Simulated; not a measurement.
# S4Cr2, a composed functional: a self-consistent calculation at fixed positions

Program: an electronic-structure code (development build), plane waves with its own PAW datasets. The cell is a known structure type with other elements put in, at an estimated volume. It was generated, and needn't be a real material.

## Input

Lengths are in Å, energies in eV and positions fractional. Keys for the starting density, mixing and convergence are left out.

```yaml
crystal:
  lattice:
    - [1.529955, 2.649958, 0.0]
    - [-1.529955, 2.649958, 0.0]
    - [0.0, 0.0, 12.005118]
  atoms:
    - { symbol: S, position: [0.3333, 0.3334, 0.625], spin: 0.0 }
    - { symbol: S, position: [0.6666, 0.6667, 0.125], spin: 0.0 }
    - { symbol: S, position: [0.3333, 0.3334, 0.875], spin: 0.0 }
    - { symbol: S, position: [0.6667, 0.6667, 0.375], spin: 0.0 }
    - { symbol: Cr, position: [0.3333, 0.3334, 0.25], spin: 3.0 }
    - { symbol: Cr, position: [0.6666, 0.6667, 0.75], spin: 3.0 }
kpoints:
  mp_grid: { grid: [4, 4, 1], shift: [0, 0, 0] }
magnetization:
  spin_polarized: true
scf:
  occupations: { method: fermi_dirac }
hamiltonian:
  pseudopotentials: { kind: paw }
  xc:
    exchange: pbe
    correlation: pbe
    exx: { coeff: 0.148, omega: 0.32 }
basis:
  ecutwfc: 420
```

## Result

The hybrid ran on the mesh above. Its free energy and density were then corrected to a 7×7×2 mesh, by adding the change that a PBE run showed between the two meshes.

- Free energy: -10366.1387 eV per cell, -1727.6898 eV per atom (its zero depends on the PAW datasets)
- Valence electrons: 52
- k-points at the start of the run: 10
- Spin: collinear, with every site's spin moment under 0.01 μB

Electrons near each atom are the smooth valence density's integral over a sphere (radii in Å: S 1.32, Cr 1.40). The spheres may overlap, only waves up to 11 Å⁻¹ are summed, and the values aren't ionic charges.

| Atom | Electrons |
|---|---|
| S 1 | 5.40 |
| S 2 | 5.40 |
| S 3 | 5.40 |
| S 4 | 5.40 |
| Cr 5 | 13.94 |
| Cr 6 | 13.94 |

Long-wave Fourier components of the smooth valence density, as the integral over the cell of the density times exp(-iG·r), in electrons:

| h k l | d, Å | Re | Im |
|---|---|---|---|
| 0 0 2 | 6.003 | -24.9 | 0.00 |
| 0 0 4 | 3.001 | 8.42 | 0.00 |
| 0 1 0 | 2.650 | -12.7 | 0.00 |
| 1 0 0 | 2.650 | -12.7 | 0.00 |
| 1 1 0 | 2.650 | -12.7 | 0.00 |
| 0 1 1 | 2.588 | -9.80 | 0.00 |
| 0 1 -1 | 2.588 | 9.80 | 0.00 |
| 1 0 1 | 2.588 | -9.80 | 0.00 |
| 1 0 -1 | 2.588 | 9.80 | 0.00 |
| 1 1 1 | 2.588 | 9.79 | 0.00 |
| 1 1 -1 | 2.588 | -9.80 | 0.00 |
| 0 1 2 | 2.424 | 7.92 | 0.00 |
| 0 1 -2 | 2.424 | 7.92 | 0.00 |
| 1 0 2 | 2.424 | 7.92 | 0.00 |

This state isn't known to be the ground state. A hybrid can settle in a wrong state on a partly filled d or f shell, so these values are doubtful.
